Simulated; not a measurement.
# Ce2MnS3, PBE: a self-consistent calculation at fixed positions

Program: an electronic-structure code (development build), plane waves with its own PAW datasets. The cell is a known structure type with other elements put in, at an estimated volume. It was generated, and needn't be a real material.

## Input

Lengths are in Å, energies in eV and positions fractional. Keys for the starting density, mixing and convergence are left out.

```yaml
crystal:
  lattice:
    - [0.0, 3.79896264, 0.0]
    - [4.1358353, 0.0, 0.0]
    - [2.06791765, 1.89948182, -6.87116511]
  atoms:
    - { symbol: Ce, position: [0.35332, 0.35332, 0.29336], spin: 1.0 }
    - { symbol: Ce, position: [0.64668, 0.64668, 0.70664], spin: -1.0 }
    - { symbol: Mn, position: [0.0, 0.0, 0.0], spin: 4.5 }
    - { symbol: S, position: [0.0, 0.5, 0.0], spin: 0.0 }
    - { symbol: S, position: [0.1638, 0.1638, 0.6724], spin: 0.0 }
    - { symbol: S, position: [0.8362, 0.8362, 0.3276], spin: 0.0 }
kpoints:
  mp_grid: { grid: [5, 5, 3], shift: [0.0, 0.0, 0.0] }
magnetization:
  spin_polarized: true
scf:
  occupations: { method: fermi_dirac, width: 0.0317 }
hamiltonian:
  pseudopotentials: { kind: paw }
  xc: pbe
basis:
  ecutwfc: 420
```

## Result

- Free energy: -19764.5026 eV per cell, -3294.0838 eV per atom (its zero depends on the PAW datasets)
- Energy extrapolated to zero smearing: -19764.4858 eV per cell
- Valence electrons: 57
- k-points at the start of the run: 38
- Spin: collinear
- Total spin moment of the cell: about 1.0 μB

Electrons near each atom are the smooth valence density's integral over a sphere (radii in Å: Ce 1.40, Mn 1.40, S 1.32). The spheres may overlap, only waves up to 11 Å⁻¹ are summed, and the values aren't ionic charges. The spin moments are the program's own, from other spheres that don't overlap.

| Atom | Electrons | Spin moment, μB |
|---|---|---|
| Ce 1 | 9.51 | -0.43 |
| Ce 2 | 9.51 | -0.43 |
| Mn 3 | 15.35 | 1.83 |
| S 4 | 6.01 | 0.02 |
| S 5 | 5.66 | 0.00 |
| S 6 | 5.66 | 0.00 |

Long-wave Fourier components of the smooth valence density, as its integral over the cell times exp(-iG·r), in electrons:

| h k l | d, Å | Re | Im |
|---|---|---|---|
| 0 0 1 | 6.871 | 8.94 | 0.00 |
| 0 1 0 | 3.960 | 4.04 | 0.00 |
| 0 1 1 | 3.960 | 4.04 | 0.00 |
| 1 0 0 | 3.662 | 11.2 | 0.00 |
| 1 0 1 | 3.662 | 11.2 | 0.00 |
| 0 0 2 | 3.436 | 1.31 | 0.00 |
| 0 1 2 | 3.070 | 11.2 | 0.00 |
| 0 1 -1 | 3.070 | 11.2 | 0.00 |
| 1 0 2 | 2.924 | 15.9 | 0.00 |
| 1 0 -1 | 2.924 | 15.8 | 0.00 |
| 1 1 1 | 2.798 | 20.3 | 0.00 |
| 1 -1 0 | 2.798 | 20.3 | 0.00 |
| 1 1 0 | 2.591 | 3.71 | 0.00 |
| 1 1 2 | 2.591 | 3.71 | 0.00 |

This state isn't known to be the ground state. An open f shell has many self-consistent states, and a run often ends in a higher one.
